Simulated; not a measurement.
# Na2Tb2Te4Ga2Ti2Co4, r2SCAN: a self-consistent calculation at fixed positions

Program: an electronic-structure code (development build), plane waves with its own PAW datasets. The cell is a stack of two films. It was generated, and needn't be a real material.

## Input

Lengths are in Å, energies in eV and positions fractional. Keys for the starting density, mixing and convergence are left out.

```yaml
crystal:
  lattice:
    - [7.455754, -0.033354, 0.064587]
    - [0.018785, -4.253969, -0.050151]
    - [0.098947, 0.136419, 11.559918]
  atoms:
    - { symbol: Na, position: [0.292415, 0.905071, 0.150136] }
    - { symbol: Na, position: [0.065012, 0.369324, 0.508922] }
    - { symbol: Tb, position: [0.839137, 0.863216, 0.177202] }
    - { symbol: Tb, position: [0.575172, 0.386698, 0.514295] }
    - { symbol: Te, position: [0.072685, 0.374525, 0.170719] }
    - { symbol: Te, position: [0.819167, 0.893444, 0.500669] }
    - { symbol: Te, position: [0.581226, 0.399987, 0.176819] }
    - { symbol: Te, position: [0.349075, 0.950506, 0.551638] }
    - { symbol: Ga, position: [0.157938, 0.654339, 0.79197] }
    - { symbol: Ga, position: [0.648532, 0.134063, 0.944963] }
    - { symbol: Ti, position: [0.678101, 0.680156, 0.78777] }
    - { symbol: Ti, position: [0.155716, 0.180024, 0.908388] }
    - { symbol: Co, position: [0.400325, 0.134333, 0.791394] }
    - { symbol: Co, position: [0.903171, 0.681853, 0.93708] }
    - { symbol: Co, position: [0.938726, 0.153035, 0.765036] }
    - { symbol: Co, position: [0.415177, 0.716296, 0.925865] }
kpoints:
  mp_grid: { grid: [3, 4, 2], shift: [0.5, 0.0, 0.0] }
magnetization:
  spin_polarized: false
scf:
  occupations: { method: gaussian, width: 0.186 }
  lower_state_search: standard
hamiltonian:
  pseudopotentials: { kind: paw }
  xc: r2scan
basis:
  ecutwfc: 500
```

## Result

- Free energy: -83975.2507 eV per cell, -5248.4532 eV per atom (its zero depends on the PAW datasets)
- Energy extrapolated to zero smearing: -83975.1113 eV per cell
- Valence electrons: 238
- k-points at the start of the run: 14
- Spin: not polarised

Electrons near each atom are the smooth valence density's integral over a sphere (radii in Å: Na 1.40, Tb 1.40, Te 1.40, Ga 1.40, Ti 1.40, Co 1.39). The spheres may overlap, only waves up to 11 Å⁻¹ are summed, and the values aren't ionic charges.

| Atom | Electrons |
|---|---|
| Na 1 | 8.50 |
| Na 2 | 8.39 |
| Tb 3 | 17.00 |
| Tb 4 | 17.05 |
| Te 5 | 14.42 |
| Te 6 | 14.34 |
| Te 7 | 14.29 |
| Te 8 | 14.35 |
| Ga 9 | 12.20 |
| Ga 10 | 12.01 |
| Ti 11 | 10.71 |
| Ti 12 | 11.06 |
| Co 13 | 16.62 |
| Co 14 | 16.51 |
| Co 15 | 16.39 |
| Co 16 | 16.59 |

Long-wave Fourier components of the smooth valence density, as its integral over the cell times exp(-iG·r), in electrons:

| h k l | d, Å | Re | Im |
|---|---|---|---|
| 0 0 1 | 11.556 | 34.1 | 36.9 |
| 1 0 0 | 7.455 | -0.67 | 10.9 |
| 1 0 1 | 6.315 | 24.1 | -9.89 |
| 1 0 -1 | 6.215 | -6.06 | 2.09 |
| 0 0 2 | 5.778 | 5.79 | 6.62 |
| 1 0 2 | 4.606 | -13.2 | 6.06 |
| 1 0 -2 | 4.529 | -20.2 | 10.8 |
| 0 1 0 | 4.253 | 12.3 | 1.21 |
| 0 1 -1 | 4.022 | -3.38 | 1.03 |
| 0 1 1 | 3.961 | -1.20 | 28.3 |
| 0 0 3 | 3.852 | -96.9 | 25.2 |
| 2 0 0 | 3.727 | 13.1 | 15.2 |
| 1 1 0 | 3.709 | -8.99 | 1.93 |
| 1 -1 0 | 3.679 | 8.66 | -7.64 |

This state isn't known to be the ground state.
